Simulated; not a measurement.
# PbNiF6, PBE with spin-orbit coupling: a self-consistent calculation at fixed positions

Program: an electronic-structure code (development build), plane waves with its own PAW datasets. The cell is strained, with displaced atoms. It was generated, and needn't be a real material.

## Input

Lengths are in Å, energies in eV and positions fractional. Keys for the starting density, mixing and convergence are left out.

```yaml
crystal:
  lattice:
    - [2.443108, 4.293161, -0.163528]
    - [-2.75833, 4.475154, -0.053035]
    - [0.006103, -3.034762, 4.71132]
  atoms:
    - { symbol: Pb, position: [0.481044, 0.519927, 0.511486] }
    - { symbol: Ni, position: [0.027379, 0.03746, 0.02186], spin: 2, spin_axis: [0.49432, 0.86865, -0.03309] }
    - { symbol: F, position: [0.25933, 0.575094, 0.771647] }
    - { symbol: F, position: [0.896441, 0.286351, 0.78819] }
    - { symbol: F, position: [0.651201, 0.900258, 0.751351] }
    - { symbol: F, position: [0.761084, 0.352851, 0.242602] }
    - { symbol: F, position: [0.109925, 0.73256, 0.22266] }
    - { symbol: F, position: [0.418628, 0.105692, 0.254469] }
kpoints:
  mp_grid: { grid: [5, 4, 4], shift: [0.0, 0.5, 0.0] }
magnetization:
  noncollinear: true
  spin_orbit: true
scf:
  occupations: { method: fermi_dirac }
hamiltonian:
  pseudopotentials: { kind: paw_fr }
  xc: pbe
basis:
  ecutwfc: 420
```

## Result

- Free energy: -22632.1529 eV per cell, -2829.0191 eV per atom (its zero depends on the PAW datasets)
- Energy extrapolated to zero smearing: -22632.1477 eV per cell
- Valence electrons: 74
- k-points at the start of the run: 80
- Spin: spinor wavefunctions
- Total spin moment of the cell: about (1.0, 1.7, -0.1) μB

Electrons near each atom are the smooth valence density's integral over a sphere (radii in Å: Pb 1.40, Ni 1.38, F 0.96). The spheres may overlap, only waves up to 11 Å⁻¹ are summed, and the values aren't ionic charges. The spin moments are the program's own, under a smooth weight round each atom that overlaps its neighbours', so an atom can show some of a neighbour's spin and they needn't add up to the total.

| Atom | Electrons | Spin moment (x, y, z), μB |
|---|---|---|
| Pb 1 | 12.26 | 0.01, 0.02, 0.00 |
| Ni 2 | 17.94 | 0.81, 1.41, -0.05 |
| F 3 | 6.67 | 0.03, 0.06, 0.00 |
| F 4 | 6.71 | 0.06, 0.10, 0.00 |
| F 5 | 6.71 | 0.05, 0.09, 0.00 |
| F 6 | 6.72 | 0.07, 0.11, -0.01 |
| F 7 | 6.70 | 0.04, 0.07, 0.00 |
| F 8 | 6.77 | 0.08, 0.14, -0.01 |

Long-wave Fourier components of the smooth valence density, as its integral over the cell times exp(-iG·r), in electrons:

| h k l | d, Å | Re | Im |
|---|---|---|---|
| 0 0 1 | 4.631 | 8.91 | -1.51 |
| 0 1 0 | 4.393 | 3.64 | -4.60 |
| 1 1 -1 | 4.233 | 6.79 | -2.34 |
| 1 0 0 | 4.059 | 6.19 | -1.81 |
| 0 1 -1 | 3.818 | 25.2 | 0.22 |
| 1 0 -1 | 3.781 | 28.5 | -0.06 |
| 1 1 0 | 3.618 | 23.5 | -2.20 |
| 0 1 1 | 2.792 | 14.8 | -8.11 |
| 1 1 -2 | 2.790 | 16.5 | -4.04 |
| 1 0 1 | 2.629 | 17.3 | -2.80 |
| 1 2 -1 | 2.623 | 4.70 | -5.77 |
| 1 -1 0 | 2.594 | 3.11 | 4.28 |
| 2 1 -1 | 2.466 | 3.25 | -1.72 |
| 1 0 -2 | 2.408 | 6.86 | -1.84 |

This state isn't known to be the ground state.
